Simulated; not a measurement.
# Rb4Cu4O4, PBE: a self-consistent calculation at fixed positions

Program: an electronic-structure code (development build), plane waves with its own PAW datasets. The cell matches entry 1527532 of the Crystallography Open Database, at 1.026 times its volume per atom.

## Input

Lengths are in Å, energies in eV and positions fractional. Keys for the starting density, mixing and convergence are left out.

```yaml
crystal:
  lattice:
    - [0.0, 0.0, 5.85959]
    - [4.820799, -4.820799, 2.929795]
    - [4.820799, 4.820799, -2.929795]
  atoms:
    - { symbol: Rb, position: [0.25, 0.18, 0.18] }
    - { symbol: Rb, position: [0.57, 0.18, 0.82] }
    - { symbol: Rb, position: [0.25, 0.82, 0.82] }
    - { symbol: Rb, position: [0.93, 0.82, 0.18] }
    - { symbol: Cu, position: [0.897, 0.203, 0.497] }
    - { symbol: Cu, position: [0.9, 0.497, 0.797] }
    - { symbol: Cu, position: [0.603, 0.797, 0.503] }
    - { symbol: Cu, position: [0.6, 0.503, 0.203] }
    - { symbol: O, position: [0.75, 0.18, 0.18] }
    - { symbol: O, position: [0.07, 0.18, 0.82] }
    - { symbol: O, position: [0.75, 0.82, 0.82] }
    - { symbol: O, position: [0.43, 0.82, 0.18] }
kpoints:
  mp_grid: { grid: [4, 3, 3], shift: [0.0, 0.0, 0.0] }
magnetization:
  spin_polarized: false
scf:
  occupations: { method: cold, width: 0.0932 }
  lower_state_search: "off"
hamiltonian:
  pseudopotentials: { kind: paw }
  xc: pbe
basis:
  ecutwfc: 420
```

## Result

- Free energy: -41835.8674 eV per cell, -3486.3223 eV per atom (its zero depends on the PAW datasets)
- Energy extrapolated to zero smearing: -41835.8674 eV per cell
- Valence electrons: 136
- k-points at the start of the run: 19
- Spin: not polarised

Electrons near each atom are the smooth valence density's integral over a sphere (radii in Å: Rb 1.40, Cu 1.40, O 0.95). The spheres may overlap, only waves up to 11 Å⁻¹ are summed, and the values aren't ionic charges.

| Atom | Electrons |
|---|---|
| Rb 1 | 7.56 |
| Rb 2 | 7.56 |
| Rb 3 | 7.56 |
| Rb 4 | 7.56 |
| Cu 5 | 18.14 |
| Cu 6 | 18.14 |
| Cu 7 | 18.14 |
| Cu 8 | 18.14 |
| O 9 | 5.51 |
| O 10 | 5.51 |
| O 11 | 5.51 |
| O 12 | 5.51 |

Long-wave Fourier components of the smooth valence density, as the integral over the cell of the density times exp(-iG·r), in electrons:

| h k l | d, Å | Re | Im |
|---|---|---|---|
| 0 0 1 | 6.818 | -2.55 | 0.00 |
| 0 1 0 | 6.818 | -2.55 | 0.00 |
| 1 0 0 | 5.007 | 0.00 | 39.6 |
| 1 0 -1 | 5.007 | 0.00 | -39.6 |
| 1 1 0 | 5.007 | 0.00 | -39.6 |
| 1 1 -1 | 5.007 | 0.00 | 39.6 |
| 0 1 1 | 4.821 | -11.0 | 0.00 |
| 0 1 -1 | 4.821 | -11.0 | 0.00 |
| 1 0 1 | 3.473 | 0.00 | 9.91 |
| 1 0 -2 | 3.473 | 0.00 | -11.1 |
| 1 1 1 | 3.473 | 0.00 | -11.1 |
| 1 1 -2 | 3.473 | 0.00 | 9.91 |
| 1 2 0 | 3.473 | 0.00 | -9.91 |
| 1 2 -1 | 3.473 | 0.00 | 11.1 |

This state isn't known to be the ground state.
